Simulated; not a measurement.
# EuIrAl4Si2PtMn3N, BLYP: a self-consistent calculation at fixed positions

Program: an electronic-structure code (development build), plane waves with its own PAW datasets. The cell is a stack of two films. It was generated, and needn't be a real material.

## Input

Lengths are in Å, energies in eV and positions fractional. Keys for the starting density, mixing and convergence are left out.

```yaml
crystal:
  lattice:
    - [4.337016, -0.07404, -0.037056]
    - [-0.07404, 4.170598, -0.076776]
    - [-0.119037, -0.246633, 13.357923]
  atoms:
    - { symbol: Eu, position: [0.483902, 0.278388, 0.29026] }
    - { symbol: Ir, position: [0.489968, 0.345126, 0.599233] }
    - { symbol: Al, position: [0.563345, 0.827852, 0.04971] }
    - { symbol: Al, position: [0.97385, 0.296255, 0.057385] }
    - { symbol: Al, position: [0.452029, 0.83187, 0.499676] }
    - { symbol: Al, position: [0.036867, 0.325714, 0.503141] }
    - { symbol: Si, position: [0.981725, 0.825003, 0.175907] }
    - { symbol: Si, position: [0.983772, 0.788516, 0.376007] }
    - { symbol: Pt, position: [0.386487, 0.823926, 0.894607] }
    - { symbol: Mn, position: [0.36012, 0.269749, 0.774208] }
    - { symbol: Mn, position: [0.892235, 0.801333, 0.762623] }
    - { symbol: Mn, position: [0.843847, 0.273713, 0.875705] }
    - { symbol: "N", position: [0.880011, 0.327972, 0.742342] }
kpoints:
  mp_grid: { grid: [4, 4, 2], shift: [0.0, 0.0, 0.0] }
magnetization:
  spin_polarized: false
scf:
  occupations: { method: cold, width: 0.0113 }
  lower_state_search: "off"
hamiltonian:
  pseudopotentials: { kind: paw }
  xc: blyp
basis:
  ecutwfc: 420
```

## Result

- Free energy: -48835.0744 eV per cell, -3756.5442 eV per atom (its zero depends on the PAW datasets)
- Energy extrapolated to zero smearing: -48835.0744 eV per cell
- Valence electrons: 122
- k-points at the start of the run: 20
- Spin: not polarised

Electrons near each atom are the smooth valence density's integral over a sphere (radii in Å: Eu 1.40, Ir 1.40, Al 1.40, Si 1.40, Pt 1.40, Mn 1.40, N 1.02). The spheres may overlap, only waves up to 11 Å⁻¹ are summed, and the values aren't ionic charges.

| Atom | Electrons |
|---|---|
| Eu 1 | 14.73 |
| Ir 2 | 16.09 |
| Al 3 | 2.44 |
| Al 4 | 2.09 |
| Al 5 | 2.28 |
| Al 6 | 2.30 |
| Si 7 | 3.32 |
| Si 8 | 3.33 |
| Pt 9 | 17.07 |
| Mn 10 | 14.66 |
| Mn 11 | 14.47 |
| Mn 12 | 14.95 |
| N 13 | 4.88 |

Long-wave Fourier components of the smooth valence density, as its integral over the cell times exp(-iG·r), in electrons:

| h k l | d, Å | Re | Im |
|---|---|---|---|
| 0 0 1 | 13.350 | 8.58 | 41.2 |
| 0 0 2 | 6.675 | -29.3 | 25.9 |
| 0 0 3 | 4.450 | -11.7 | 12.9 |
| 1 0 0 | 4.335 | -19.8 | 0.54 |
| 0 1 0 | 4.167 | -2.75 | -22.7 |
| 1 0 -1 | 4.145 | 11.8 | -2.47 |
| 1 0 1 | 4.101 | 6.16 | 5.52 |
| 0 1 -1 | 4.020 | 7.66 | 11.4 |
| 0 1 1 | 3.936 | 12.6 | 10.5 |
| 1 0 -2 | 3.666 | -2.29 | -4.60 |
| 1 0 2 | 3.605 | -1.76 | -0.63 |
| 0 1 -2 | 3.595 | 2.79 | 2.56 |
| 0 1 2 | 3.477 | -2.25 | 20.2 |
| 0 0 4 | 3.337 | -1.69 | -19.0 |

This state isn't known to be the ground state.
